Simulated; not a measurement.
# NiPdRhSe4, LDA with spin-orbit coupling: a self-consistent calculation at fixed positions

Program: an electronic-structure code (development build), plane waves with its own PAW datasets. The cell is a crystal's, with a point defect. It was generated, and needn't be a real material.

## Input

Lengths are in Å, energies in eV and positions fractional. Keys for the starting density, mixing and convergence are left out.

```yaml
crystal:
  lattice:
    - [0.049701, 3.698078, 0.065238]
    - [6.188638, 0.085562, 0.008881]
    - [-2.86836, 1.712284, -5.442566]
  atoms:
    - { symbol: Ni, position: [0.013304, 0.936719, 0.913381], spin: 2, spin_axis: [-0.44916, 0.26813, -0.85227] }
    - { symbol: Pd, position: [0.292646, 0.72642, 0.417472], spin: 1, spin_axis: [-0.44916, 0.26813, -0.85227] }
    - { symbol: Rh, position: [0.755364, 0.304865, 0.593945], spin: 1, spin_axis: [-0.44916, 0.26813, -0.85227] }
    - { symbol: Se, position: [0.329404, 0.003576, 0.282852] }
    - { symbol: Se, position: [0.649248, 0.037425, 0.718107] }
    - { symbol: Se, position: [0.883452, 0.470927, 0.257213] }
    - { symbol: Se, position: [0.14059, 0.583193, 0.798675] }
kpoints:
  mp_grid: { grid: [5, 4, 4], shift: [0.5, 0.0, 0.5] }
magnetization:
  noncollinear: true
  spin_orbit: true
scf:
  occupations: { method: gaussian, width: 0.2757 }
hamiltonian:
  pseudopotentials: { kind: paw_fr }
  xc: lda
basis:
  ecutwfc: 420
```

## Result

- Free energy: -40434.1573 eV per cell, -5776.3082 eV per atom (its zero depends on the PAW datasets)
- Energy extrapolated to zero smearing: -40434.0803 eV per cell
- Valence electrons: 117
- k-points at the start of the run: 80
- Spin: spinor wavefunctions, with every site's spin moment under 0.01 μB

Electrons near each atom are the smooth valence density's integral over a sphere (radii in Å: Ni 1.38, Pd 1.40, Rh 1.40, Se 1.40). The spheres may overlap, only waves up to 11 Å⁻¹ are summed, and the values aren't ionic charges.

| Atom | Electrons |
|---|---|
| Ni 1 | 18.13 |
| Pd 2 | 17.75 |
| Rh 3 | 16.62 |
| Se 4 | 15.19 |
| Se 5 | 15.47 |
| Se 6 | 15.18 |
| Se 7 | 15.55 |

Long-wave Fourier components of the smooth valence density, as its integral over the cell times exp(-iG·r), in electrons:

| h k l | d, Å | Re | Im |
|---|---|---|---|
| 0 0 1 | 5.468 | -13.7 | 8.24 |
| 0 1 0 | 5.467 | 9.53 | 8.87 |
| 0 1 -1 | 5.301 | 4.70 | -1.64 |
| 1 0 0 | 3.539 | 15.2 | -3.80 |
| 1 0 1 | 3.464 | 4.31 | 3.45 |
| 1 1 0 | 3.213 | 17.2 | 1.52 |
| 0 1 1 | 3.191 | 12.7 | 12.3 |
| 1 -1 1 | 3.133 | 10.2 | -2.70 |
| 0 1 -2 | 3.092 | 30.5 | -2.36 |
| 0 2 -1 | 3.091 | 15.4 | 4.06 |
| 1 1 -1 | 2.784 | 31.8 | -1.02 |
| 1 -1 0 | 2.777 | -38.8 | -8.99 |
| 1 1 1 | 2.756 | -41.1 | 22.9 |
| 0 0 2 | 2.734 | -22.1 | 18.5 |

This state isn't known to be the ground state.
